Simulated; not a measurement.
# Rb2Li2Cr2O8, a composed functional: a self-consistent calculation at fixed positions

Program: an electronic-structure code (development build), plane waves with its own PAW datasets. The cell matches entry 2100903 of the Crystallography Open Database, at 1.013 times its volume per atom.

## Input

Lengths are in Å, energies in eV and positions fractional. Keys for the starting density, mixing and convergence are left out.

```yaml
crystal:
  lattice:
    - [5.44609093, 0.0, 0.0]
    - [-2.72304546, 4.71645735, 0.0]
    - [0.0, 0.0, 9.20000719]
  atoms:
    - { symbol: Rb, position: [0.0, 0.0, 0.0] }
    - { symbol: Rb, position: [0.0, 0.0, 0.5] }
    - { symbol: Li, position: [0.3333, 0.6667, 0.184] }
    - { symbol: Li, position: [0.6667, 0.3333, 0.684] }
    - { symbol: Cr, position: [0.3333, 0.6667, 0.794] }
    - { symbol: Cr, position: [0.6667, 0.3333, 0.294] }
    - { symbol: O, position: [0.3333, 0.6667, 0.9721] }
    - { symbol: O, position: [0.6667, 0.3333, 0.4721] }
    - { symbol: O, position: [0.3922, 0.3537, 0.2372] }
    - { symbol: O, position: [0.6463, 0.0385, 0.2372] }
    - { symbol: O, position: [0.9615, 0.6078, 0.2372] }
    - { symbol: O, position: [0.3537, 0.3922, 0.7372] }
    - { symbol: O, position: [0.0385, 0.6463, 0.7372] }
    - { symbol: O, position: [0.6078, 0.9615, 0.7372] }
kpoints:
  mp_grid: { grid: [4, 4, 2], shift: [0.0, 0.0, 0.0] }
magnetization:
  spin_polarized: false
scf:
  occupations: { method: fermi_dirac }
  lower_state_search: "off"
hamiltonian:
  pseudopotentials: { kind: paw }
  xc: { exchange: rpbe, correlation: pbe }
basis:
  ecutwfc: 420
```

## Result

- Free energy: -18286.8207 eV per cell, -1306.2015 eV per atom (its zero depends on the PAW datasets)
- Energy extrapolated to zero smearing: -18286.8207 eV per cell
- Valence electrons: 100
- k-points at the start of the run: 14
- Spin: not polarised

Electrons near each atom are the smooth valence density's integral over a sphere (radii in Å: Rb 1.40, Li 1.40, Cr 1.40, O 0.95). The spheres may overlap, only waves up to 11 Å⁻¹ are summed, and the values aren't ionic charges.

| Atom | Electrons |
|---|---|
| Rb 1 | 7.46 |
| Rb 2 | 7.46 |
| Li 3 | 3.58 |
| Li 4 | 3.58 |
| Cr 5 | 17.01 |
| Cr 6 | 17.01 |
| O 7 | 5.73 |
| O 8 | 5.73 |
| O 9 | 5.73 |
| O 10 | 5.73 |
| O 11 | 5.73 |
| O 12 | 5.73 |
| O 13 | 5.73 |
| O 14 | 5.73 |

Long-wave Fourier components of the smooth valence density, as its integral over the cell times exp(-iG·r), in electrons:

| h k l | d, Å | Re | Im |
|---|---|---|---|
| 0 1 0 | 4.716 | -11.0 | 0.00 |
| 1 0 0 | 4.716 | -11.0 | 0.00 |
| 1 -1 0 | 4.716 | -11.0 | 0.00 |
| 0 0 2 | 4.600 | -31.8 | 6.99 |
| 0 1 1 | 4.197 | -20.6 | 15.4 |
| 0 1 -1 | 4.197 | 20.6 | 15.4 |
| 1 0 1 | 4.197 | 20.6 | -15.4 |
| 1 0 -1 | 4.197 | -20.6 | -15.4 |
| 1 -1 1 | 4.197 | -20.5 | 15.3 |
| 1 -1 -1 | 4.197 | 20.5 | 15.3 |
| 0 1 2 | 3.293 | 18.3 | -4.63 |
| 0 1 -2 | 3.293 | 18.3 | 4.63 |
| 1 0 2 | 3.293 | 18.3 | -4.63 |
| 1 0 -2 | 3.293 | 18.3 | 4.63 |

This state isn't known to be the ground state.
